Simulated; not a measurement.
# CdCa, HSE06: a self-consistent calculation at fixed positions

Program: an electronic-structure code (development build), plane waves with its own PAW datasets. The cell is a known structure type with other elements put in, then strained and with its atoms displaced. It was generated, and needn't be a real material.

## Input

Lengths are in Å, energies in eV and positions fractional. Keys for the starting density, mixing and convergence are left out.

```yaml
crystal:
  lattice:
    - [0.017932, 2.901783, 2.977858]
    - [3.028556, -0.028014, 3.023805]
    - [3.000739, 2.919913, -0.000198]
  atoms:
    - { symbol: Cd, position: [0.003855, 0.007719, 0.989763] }
    - { symbol: Ca, position: [0.254842, 0.246588, 0.252945] }
kpoints:
  mp_grid: { grid: [3, 3, 3], shift: [0, 0, 0] }
magnetization:
  spin_polarized: false
scf:
  occupations: { method: fermi_dirac }
hamiltonian:
  pseudopotentials: { kind: paw }
  xc: hse06
basis:
  ecutwfc: 420
```

## Result

The hybrid ran on the mesh above. Its free energy and density were then corrected to a 5×5×5 mesh, by adding the change that a PBE run showed between the two meshes.

- Free energy: -10073.1194 eV per cell, -5036.5597 eV per atom (its zero depends on the PAW datasets)
- Valence electrons: 30
- k-points at the start of the run: 14
- Spin: not polarised

Electrons near each atom are the smooth valence density's integral over a sphere (radii in Å: Cd 1.40, Ca 1.40). The spheres may overlap, only waves up to 11 Å⁻¹ are summed, and the values aren't ionic charges.

| Atom | Electrons |
|---|---|
| Cd 1 | 19.06 |
| Ca 2 | 8.76 |

Long-wave Fourier components of the smooth valence density, as its integral over the cell times exp(-iG·r), in electrons:

| h k l | d, Å | Re | Im |
|---|---|---|---|
| 0 1 0 | 3.476 | 14.8 | -6.90 |
| 0 0 1 | 3.434 | 14.5 | -5.18 |
| 1 1 1 | 3.432 | 14.8 | 5.99 |
| 1 0 0 | 3.405 | 14.4 | -6.43 |
| 0 1 1 | 3.005 | 7.84 | 0.19 |
| 1 1 0 | 3.000 | 7.80 | -0.93 |
| 1 0 1 | 2.925 | 7.70 | 0.80 |
| 1 2 1 | 2.140 | 14.0 | -0.59 |
| 0 1 -1 | 2.111 | 13.7 | -0.95 |
| 1 0 -1 | 2.107 | 13.7 | -0.91 |
| 1 -1 0 | 2.099 | 13.7 | 0.04 |
| 1 1 2 | 2.093 | 13.6 | 0.36 |
| 2 1 1 | 2.078 | 13.5 | -0.54 |
| 1 2 0 | 1.821 | 8.00 | 2.09 |

This state isn't known to be the ground state.
